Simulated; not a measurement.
# Na4Te4, r2SCAN: a self-consistent calculation at fixed positions

Program: an electronic-structure code (development build), plane waves with its own PAW datasets. The cell is a known structure type with other elements put in, then strained and with its atoms displaced. It was generated, and needn't be a real material.

## Input

Lengths are in Å, energies in eV and positions fractional. Keys for the starting density, mixing and convergence are left out.

```yaml
crystal:
  lattice:
    - [-0.004896, 3.733662, -0.002347]
    - [6.86635, -1.875836, -0.057942]
    - [-0.188064, 1.87247, -8.493975]
  atoms:
    - { symbol: Na, position: [0.672235, 0.108286, 0.799601] }
    - { symbol: Na, position: [0.356804, 0.888898, 0.16786] }
    - { symbol: Te, position: [0.923207, 0.694645, 0.843047] }
    - { symbol: Te, position: [0.06658, 0.32577, 0.16234] }
    - { symbol: Na, position: [0.094272, 0.766918, 0.567632] }
    - { symbol: Na, position: [0.831929, 0.208567, 0.473227] }
    - { symbol: Te, position: [0.279384, 0.452375, 0.815799] }
    - { symbol: Te, position: [0.730633, 0.577306, 0.19276] }
kpoints:
  mp_grid: { grid: [5, 3, 2], shift: [0.5, 0.0, 0.5] }
magnetization:
  spin_polarized: false
scf:
  occupations: { method: fermi_dirac }
  lower_state_search: "off"
hamiltonian:
  pseudopotentials: { kind: paw }
  xc: r2scan
basis:
  ecutwfc: 500
```

## Result

- Free energy: -33928.9581 eV per cell, -4241.1198 eV per atom (its zero depends on the PAW datasets)
- Energy extrapolated to zero smearing: -33928.8858 eV per cell
- Valence electrons: 100
- k-points at the start of the run: 15
- Spin: not polarised

Electrons near each atom are the smooth valence density's integral over a sphere (radii in Å: Na 1.40, Te 1.40). The spheres may overlap, only waves up to 11 Å⁻¹ are summed, and the values aren't ionic charges.

| Atom | Electrons |
|---|---|
| Na 1 | 8.32 |
| Na 2 | 8.35 |
| Te 3 | 14.51 |
| Te 4 | 14.40 |
| Na 5 | 8.49 |
| Na 6 | 8.31 |
| Te 7 | 14.47 |
| Te 8 | 14.46 |

Long-wave Fourier components of the smooth valence density, as its integral over the cell times exp(-iG·r), in electrons:

| h k l | d, Å | Re | Im |
|---|---|---|---|
| 0 0 1 | 8.494 | 17.7 | 2.20 |
| 0 1 0 | 6.864 | -21.6 | 3.52 |
| 0 1 -1 | 5.373 | -6.37 | 1.27 |
| 0 1 1 | 5.304 | -19.1 | 4.05 |
| 0 0 2 | 4.247 | -25.3 | -3.93 |
| 0 1 -2 | 3.633 | 11.1 | -0.13 |
| 0 1 2 | 3.590 | 14.8 | -3.51 |
| 1 -1 1 | 3.530 | 7.69 | 1.31 |
| 1 0 0 | 3.524 | 17.6 | 3.62 |
| 1 -1 0 | 3.523 | -9.78 | 0.80 |
| 1 0 1 | 3.521 | 0.88 | -1.80 |
| 0 2 0 | 3.432 | -9.97 | -2.87 |
| 0 2 -1 | 3.197 | 0.58 | 3.96 |
| 0 2 1 | 3.167 | 20.9 | 2.82 |

This state isn't known to be the ground state.
